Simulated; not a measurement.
# SnPd, PBE: a self-consistent calculation at fixed positions

Program: an electronic-structure code (development build), plane waves with its own PAW datasets. The cell is a crystal's, with a point defect. It was generated, and needn't be a real material.

## Input

Lengths are in Å, energies in eV and positions fractional. Keys for the starting density, mixing and convergence are left out.

```yaml
crystal:
  lattice:
    - [-0.031397, 3.092271, 3.049485]
    - [3.148754, -0.05845, 3.076539]
    - [3.122324, 3.092895, -0.03202]
  atoms:
    - { symbol: Sn, position: [0.474096, 0.496309, 0.525654] }
    - { symbol: Pd, position: [0.271154, 0.248124, 0.262924] }
kpoints:
  mp_grid: { grid: [5, 5, 5], shift: [0.0, 0.5, 0.5] }
magnetization:
  spin_polarized: false
scf:
  occupations: { method: cold, width: 0.0156 }
  lower_state_search: "off"
hamiltonian:
  pseudopotentials: { kind: paw }
  xc: pbe
basis:
  ecutwfc: 420
```

## Result

- Free energy: -12996.9188 eV per cell, -6498.4594 eV per atom (its zero depends on the PAW datasets)
- Energy extrapolated to zero smearing: -12996.9188 eV per cell
- Valence electrons: 32
- k-points at the start of the run: 63
- Spin: not polarised

Electrons near each atom are the smooth valence density's integral over a sphere (radii in Å: Sn 1.40, Pd 1.40). The spheres may overlap, only waves up to 11 Å⁻¹ are summed, and the values aren't ionic charges.

| Atom | Electrons |
|---|---|
| Sn 1 | 12.19 |
| Pd 2 | 17.25 |

Long-wave Fourier components of the smooth valence density, as its integral over the cell times exp(-iG·r), in electrons:

| h k l | d, Å | Re | Im |
|---|---|---|---|
| 0 1 0 | 3.642 | -9.20 | -13.5 |
| 0 0 1 | 3.602 | -10.2 | -11.7 |
| 1 0 0 | 3.599 | -10.9 | -14.6 |
| 1 1 1 | 3.552 | -6.53 | 12.6 |
| 0 1 1 | 3.151 | -3.68 | -0.32 |
| 1 0 1 | 3.121 | -3.35 | 2.57 |
| 1 1 0 | 3.079 | -3.64 | 2.99 |
| 1 -1 0 | 2.238 | 14.6 | -0.40 |
| 0 1 -1 | 2.213 | 14.4 | 1.89 |
| 1 0 -1 | 2.204 | 14.1 | 1.46 |
| 1 2 1 | 2.200 | 14.2 | -1.33 |
| 1 1 2 | 2.197 | 13.9 | -3.17 |
| 2 1 1 | 2.171 | 13.6 | -1.65 |
| 0 2 1 | 1.906 | -4.44 | 7.41 |

This state isn't known to be the ground state.
